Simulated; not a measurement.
# Rb2PtCl6, BLYP: a self-consistent calculation at fixed positions

Program: an electronic-structure code (development build), plane waves with its own PAW datasets. The cell is strained, with displaced atoms. It was generated, and needn't be a real material.

## Input

Lengths are in Å, energies in eV and positions fractional. Keys for the starting density, mixing and convergence are left out.

```yaml
crystal:
  lattice:
    - [-0.004765, 4.793219, 4.879205]
    - [4.977183, -0.047085, 4.921525]
    - [4.972976, 4.831332, -0.042878]
  atoms:
    - { symbol: Rb, position: [0.20804, 0.27442, 0.251067] }
    - { symbol: Rb, position: [0.766094, 0.7102, 0.782362] }
    - { symbol: Pt, position: [0.019036, 0.991027, 0.979188] }
    - { symbol: Cl, position: [0.770361, 0.236877, 0.25119] }
    - { symbol: Cl, position: [0.288073, 0.749637, 0.253809] }
    - { symbol: Cl, position: [0.225357, 0.75206, 0.77399] }
    - { symbol: Cl, position: [0.750819, 0.209548, 0.786146] }
    - { symbol: Cl, position: [0.206288, 0.246931, 0.763469] }
    - { symbol: Cl, position: [0.759706, 0.757423, 0.203862] }
kpoints:
  mp_grid: { grid: [3, 3, 3], shift: [0.0, 0.0, 0.5] }
magnetization:
  spin_polarized: false
scf:
  occupations: { method: cold, width: 0.0199 }
  lower_state_search: "off"
hamiltonian:
  pseudopotentials: { kind: paw }
  xc: blyp
basis:
  ecutwfc: 420
```

## Result

- Free energy: -25625.6220 eV per cell, -2847.2913 eV per atom (its zero depends on the PAW datasets)
- Energy extrapolated to zero smearing: -25625.6220 eV per cell
- Valence electrons: 78
- k-points at the start of the run: 14
- Spin: not polarised

Electrons near each atom are the smooth valence density's integral over a sphere (radii in Å: Rb 1.40, Pt 1.40, Cl 1.28). The spheres may overlap, only waves up to 11 Å⁻¹ are summed, and the values aren't ionic charges.

| Atom | Electrons |
|---|---|
| Rb 1 | 7.46 |
| Rb 2 | 7.47 |
| Pt 3 | 17.14 |
| Cl 4 | 6.16 |
| Cl 5 | 6.14 |
| Cl 6 | 6.32 |
| Cl 7 | 6.28 |
| Cl 8 | 6.35 |
| Cl 9 | 6.22 |

Long-wave Fourier components of the smooth valence density, as its integral over the cell times exp(-iG·r), in electrons:

| h k l | d, Å | Re | Im |
|---|---|---|---|
| 0 1 0 | 5.707 | 14.9 | 0.96 |
| 0 0 1 | 5.700 | 20.6 | 1.69 |
| 1 0 0 | 5.640 | 19.8 | -1.17 |
| 1 1 1 | 5.633 | 12.4 | 1.14 |
| 0 1 1 | 4.978 | 12.2 | 4.93 |
| 1 1 0 | 4.921 | 12.4 | -3.01 |
| 1 0 1 | 4.835 | 12.9 | 4.65 |
| 1 0 -1 | 3.500 | 13.4 | -1.95 |
| 1 2 1 | 3.499 | 13.0 | 0.71 |
| 0 1 -1 | 3.480 | 13.5 | 0.38 |
| 1 -1 0 | 3.471 | 12.7 | 1.42 |
| 1 1 2 | 3.465 | 12.7 | 6.99 |
| 2 1 1 | 3.419 | 13.6 | -0.28 |
| 0 2 1 | 2.997 | 11.9 | 2.62 |

This state isn't known to be the ground state.
